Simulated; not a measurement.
# Pt2C2O6, a composed functional: a self-consistent calculation at fixed positions

Program: an electronic-structure code (development build), plane waves with its own PAW datasets. The cell is a known structure type with other elements put in, then strained and with its atoms displaced. It was generated, and needn't be a real material.

## Input

Lengths are in Å, energies in eV and positions fractional. Keys for the starting density, mixing and convergence are left out.

```yaml
crystal:
  lattice:
    - [4.980185, 0.010071, 0.034026]
    - [-2.481371, 4.183929, 0.006771]
    - [0.03059, -2.763256, 5.144225]
  atoms:
    - { symbol: Pt, position: [0.986745, 0.99126, 0.000502] }
    - { symbol: Pt, position: [0.502156, 0.013042, 0.501792] }
    - { symbol: C, position: [0.259157, 0.494195, 0.7457] }
    - { symbol: C, position: [0.750379, 0.495892, 0.248431] }
    - { symbol: O, position: [0.53315, 0.516036, 0.754319] }
    - { symbol: O, position: [0.257394, 0.787435, 0.753112] }
    - { symbol: O, position: [0.979235, 0.223923, 0.744156] }
    - { symbol: O, position: [0.471475, 0.495023, 0.257352] }
    - { symbol: O, position: [0.751701, 0.226126, 0.262439] }
    - { symbol: O, position: [0.029861, 0.784221, 0.248254] }
kpoints:
  mp_grid: { grid: [4, 5, 4], shift: [0.0, 0.0, 0.5] }
magnetization:
  spin_polarized: false
scf:
  occupations: { method: methfessel_paxton, width: 0.0644 }
  lower_state_search: "off"
hamiltonian:
  pseudopotentials: { kind: paw }
  xc: { exchange: b88, correlation: pbe }
basis:
  ecutwfc: 420
```

## Result

- Free energy: -29030.9746 eV per cell, -2903.0975 eV per atom (its zero depends on the PAW datasets)
- Energy extrapolated to zero smearing: -29030.9743 eV per cell
- Valence electrons: 80
- k-points at the start of the run: 40
- Spin: not polarised

Electrons near each atom are the smooth valence density's integral over a sphere (radii in Å: Pt 1.40, C 1.06, O 0.95). The spheres may overlap, only waves up to 11 Å⁻¹ are summed, and the values aren't ionic charges.

| Atom | Electrons |
|---|---|
| Pt 1 | 16.83 |
| Pt 2 | 16.83 |
| C 3 | 5.23 |
| C 4 | 5.03 |
| O 5 | 5.89 |
| O 6 | 5.76 |
| O 7 | 5.83 |
| O 8 | 5.76 |
| O 9 | 5.85 |
| O 10 | 5.79 |

Long-wave Fourier components of the smooth valence density, as its integral over the cell times exp(-iG·r), in electrons:

| h k l | d, Å | Re | Im |
|---|---|---|---|
| 0 0 1 | 5.160 | -0.61 | 0.14 |
| 1 0 0 | 4.152 | -0.31 | 1.15 |
| 1 -1 0 | 4.113 | 0.58 | -0.48 |
| 0 1 -1 | 4.032 | 0.70 | 2.25 |
| 1 -1 1 | 3.751 | 13.9 | 0.93 |
| 1 0 -1 | 3.723 | 14.1 | 1.05 |
| 0 1 0 | 3.701 | 14.3 | -0.27 |
| 1 0 1 | 2.898 | 30.2 | -0.01 |
| 1 -1 -1 | 2.860 | 30.4 | 0.50 |
| 0 1 -2 | 2.826 | 29.1 | 0.30 |
| 0 0 2 | 2.580 | -8.22 | 0.57 |
| 1 -1 2 | 2.514 | -0.22 | -0.46 |
| 0 1 1 | 2.503 | -0.36 | 2.01 |
| 2 -1 0 | 2.490 | 11.4 | 1.22 |

This state isn't known to be the ground state.
